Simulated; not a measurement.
# Co3As3Mn3, a composed functional +U: a self-consistent calculation at fixed positions

Program: an electronic-structure code (development build), plane waves with its own PAW datasets. The cell is a known structure type with other elements put in, at an estimated volume. It was generated, and needn't be a real material.

## Input

Lengths are in Å, energies in eV and positions fractional. Keys for the starting density, mixing and convergence are left out.

```yaml
crystal:
  lattice:
    - [6.228048, 0.0, 0.0]
    - [-3.114024, 5.393651, 0.0]
    - [0.0, 0.0, 3.524222]
  atoms:
    - { symbol: Co, position: [0.2557, 0.0, 0.0] }
    - { symbol: Co, position: [0.7443, 0.7443, 0.0] }
    - { symbol: Co, position: [0.0, 0.2557, 0.0] }
    - { symbol: As, position: [0.3333, 0.6667, 0.0] }
    - { symbol: As, position: [0.6667, 0.3333, 0.0] }
    - { symbol: As, position: [0.0, 0.0, 0.5] }
    - { symbol: Mn, position: [0.59, 0.0, 0.5] }
    - { symbol: Mn, position: [0.41, 0.41, 0.5] }
    - { symbol: Mn, position: [0.0, 0.59, 0.5] }
kpoints:
  mp_grid: { grid: [4, 4, 5], shift: [0.0, 0.0, 0.0] }
magnetization:
  spin_polarized: false
scf:
  occupations: { method: fermi_dirac, width: 0.1106 }
  lower_state_search: "off"
hamiltonian:
  pseudopotentials: { kind: paw }
  xc: { exchange: { b88: 0.65, pbe: 0.35 }, correlation: pbe }
  hubbard:
    projectors: all-electron-ortho-atomic
    sites: [{ species: Mn, l: d, u_eff: 6.89 }]
basis:
  ecutwfc: 420
```

## Result

- Free energy: -41673.5163 eV per cell, -4630.3907 eV per atom (its zero depends on the PAW datasets)
- Energy extrapolated to zero smearing: -41673.4107 eV per cell
- Valence electrons: 141
- k-points at the start of the run: 21
- Spin: not polarised

Electrons near each atom are the smooth valence density's integral over a sphere (radii in Å: Co 1.39, As 1.40, Mn 1.40). The spheres may overlap, only waves up to 11 Å⁻¹ are summed, and the values aren't ionic charges.

| Atom | Electrons |
|---|---|
| Co 1 | 17.07 |
| Co 2 | 17.07 |
| Co 3 | 17.07 |
| As 4 | 14.50 |
| As 5 | 14.50 |
| As 6 | 14.71 |
| Mn 7 | 14.46 |
| Mn 8 | 14.46 |
| Mn 9 | 14.46 |

Eigenvalues of the Hubbard occupation matrices (for one spin):

- Mn 7 3d: 0.09 0.22 0.70 0.94 0.97
- Mn 8 3d: 0.09 0.23 0.70 0.94 0.97
- Mn 9 3d: 0.09 0.22 0.70 0.94 0.97

Long-wave Fourier components of the smooth valence density, as its integral over the cell times exp(-iG·r), in electrons:

| h k l | d, Å | Re | Im |
|---|---|---|---|
| 0 1 0 | 5.394 | 5.15 | 0.00 |
| 1 0 0 | 5.394 | 5.15 | 0.00 |
| 1 -1 0 | 5.394 | 5.13 | 0.00 |
| 0 0 1 | 3.524 | 17.9 | 0.00 |
| 1 1 0 | 3.114 | 3.58 | -5.55 |
| 1 -2 0 | 3.114 | 3.58 | -5.55 |
| 2 -1 0 | 3.114 | 3.58 | 5.55 |
| 0 1 1 | 2.950 | -1.15 | 0.00 |
| 0 1 -1 | 2.950 | -1.15 | 0.00 |
| 1 0 1 | 2.950 | -1.15 | 0.00 |
| 1 0 -1 | 2.950 | -1.15 | 0.00 |
| 1 -1 1 | 2.950 | -1.16 | 0.00 |
| 1 -1 -1 | 2.950 | -1.16 | 0.00 |
| 0 2 0 | 2.697 | 6.17 | 0.00 |

A later search on this cell and these settings reached a state 211 meV per atom lower, so the state above isn't the ground state.
